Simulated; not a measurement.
# CdCN2, a composed functional: a self-consistent calculation at fixed positions

Program: an electronic-structure code (development build), plane waves with its own PAW datasets. The cell matches entry 7222161 of the Crystallography Open Database, at 1.002 times its volume per atom.

## Input

Lengths are in Å, energies in eV and positions fractional. Keys for the starting density, mixing and convergence are left out.

```yaml
crystal:
  lattice:
    - [3.533454, 0.0, 0.0]
    - [-1.766727, 3.060066, 0.0]
    - [0.0, -2.040041, 4.854218]
  atoms:
    - { symbol: Cd, position: [0.0, 0.0, 0.0] }
    - { symbol: C, position: [0.5, 0.0, 0.5] }
    - { symbol: "N", position: [0.4175, 0.835, 0.2525] }
    - { symbol: "N", position: [0.5825, 0.165, 0.7475] }
kpoints:
  mp_grid: { grid: [4, 4, 2], shift: [0, 0, 0] }
magnetization:
  spin_polarized: false
scf:
  occupations: { method: fermi_dirac }
hamiltonian:
  pseudopotentials: { kind: paw }
  xc:
    exchange: pbe
    correlation: pbe
    exx: [{ coeff: 0.351, omega: 0.726 }, { coeff: 0.084 }]
basis:
  ecutwfc: 420
```

## Result

The hybrid ran on the mesh above. Its free energy and density were then corrected to a 6×6×4 mesh, by adding the change that a PBE run showed between the two meshes.

- Free energy: -9277.1262 eV per cell, -2319.2815 eV per atom (its zero depends on the PAW datasets)
- Valence electrons: 34
- k-points at the start of the run: 14
- Spin: not polarised

Electrons near each atom are the smooth valence density's integral over a sphere (radii in Å: Cd 1.40, C 1.06, N 1.02). The spheres may overlap, only waves up to 11 Å⁻¹ are summed, and the values aren't ionic charges.

| Atom | Electrons |
|---|---|
| Cd 1 | 18.63 |
| C 2 | 5.42 |
| N 3 | 5.42 |
| N 4 | 5.42 |

Long-wave Fourier components of the smooth valence density, as its integral over the cell times exp(-iG·r), in electrons:

| h k l | d, Å | Re | Im |
|---|---|---|---|
| 0 0 1 | 4.854 | 13.6 | 0.00 |
| 0 1 -1 | 2.995 | 5.29 | 0.00 |
| 1 0 0 | 2.995 | 5.28 | 0.00 |
| 1 -1 0 | 2.995 | 5.28 | 0.00 |
| 0 1 0 | 2.821 | 18.3 | 0.00 |
| 1 0 -1 | 2.821 | 18.3 | 0.00 |
| 1 -1 1 | 2.821 | 18.3 | 0.00 |
| 0 0 2 | 2.427 | 7.35 | 0.00 |
| 0 1 -2 | 2.342 | 10.0 | 0.00 |
| 1 0 1 | 2.342 | 10.0 | 0.00 |
| 1 -1 -1 | 2.342 | 10.0 | 0.00 |
| 0 1 1 | 2.110 | 12.6 | 0.00 |
| 1 0 -2 | 2.110 | 12.6 | 0.00 |
| 1 -1 2 | 2.110 | 12.6 | 0.00 |

This state isn't known to be the ground state.
